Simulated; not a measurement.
# P2Yb6, r2SCAN: a self-consistent calculation at fixed positions

Program: an electronic-structure code (development build), plane waves with its own PAW datasets. The cell is a known structure type with other elements put in, at an estimated volume. It was generated, and needn't be a real material.

## Input

Lengths are in Å, energies in eV and positions fractional. Keys for the starting density, mixing and convergence are left out.

```yaml
crystal:
  lattice:
    - [2.56164954, 4.43690485, 0.0]
    - [-2.56164954, 4.43690485, 0.0]
    - [0.0, 0.0, 9.1063534]
  atoms:
    - { symbol: P, position: [0.3333, 0.3334, 0.25] }
    - { symbol: P, position: [0.6666, 0.6667, 0.75] }
    - { symbol: Yb, position: [0.0, 0.0, 0.25] }
    - { symbol: Yb, position: [0.0, 0.0, 0.75] }
    - { symbol: Yb, position: [0.3333, 0.3334, 0.583] }
    - { symbol: Yb, position: [0.6666, 0.6667, 0.083] }
    - { symbol: Yb, position: [0.3333, 0.3334, 0.917] }
    - { symbol: Yb, position: [0.6667, 0.6667, 0.417] }
kpoints:
  mp_grid: { grid: [4, 4, 2], shift: [0.0, 0.0, 0.5] }
magnetization:
  spin_polarized: true
scf:
  occupations: { method: gaussian, width: 0.2352 }
hamiltonian:
  pseudopotentials: { kind: paw }
  xc: r2scan
basis:
  ecutwfc: 500
```

## Result

- Free energy: -84357.0758 eV per cell, -10544.6345 eV per atom (its zero depends on the PAW datasets)
- Energy extrapolated to zero smearing: -84356.9764 eV per cell
- Valence electrons: 154
- k-points at the start of the run: 16
- Spin: collinear, with every site's spin moment under 0.01 μB

Electrons near each atom are the smooth valence density's integral over a sphere (radii in Å: P 1.39, Yb 1.40). The spheres may overlap, only waves up to 11 Å⁻¹ are summed, and the values aren't ionic charges.

| Atom | Electrons |
|---|---|
| P 1 | 4.40 |
| P 2 | 4.40 |
| Yb 3 | 22.09 |
| Yb 4 | 22.09 |
| Yb 5 | 22.11 |
| Yb 6 | 22.11 |
| Yb 7 | 22.11 |
| Yb 8 | 22.11 |

Long-wave Fourier components of the smooth valence density, as its integral over the cell times exp(-iG·r), in electrons:

| h k l | d, Å | Re | Im |
|---|---|---|---|
| 0 0 2 | 4.553 | -6.10 | 0.00 |
| 0 1 0 | 4.437 | -3.04 | 0.01 |
| 1 0 0 | 4.437 | -3.03 | -0.01 |
| 1 1 0 | 4.437 | -3.03 | 0.01 |
| 0 1 1 | 3.989 | 27.6 | -0.01 |
| 0 1 -1 | 3.989 | -27.6 | 0.01 |
| 1 0 1 | 3.989 | 27.6 | 0.00 |
| 1 0 -1 | 3.989 | -27.6 | -0.01 |
| 1 1 1 | 3.989 | -27.6 | 0.00 |
| 1 1 -1 | 3.989 | 27.6 | -0.01 |
| 0 1 2 | 3.178 | -48.8 | 0.00 |
| 0 1 -2 | 3.178 | -48.8 | 0.00 |
| 1 0 2 | 3.178 | -48.8 | 0.01 |
| 1 0 -2 | 3.178 | -48.8 | -0.01 |

This state isn't known to be the ground state.
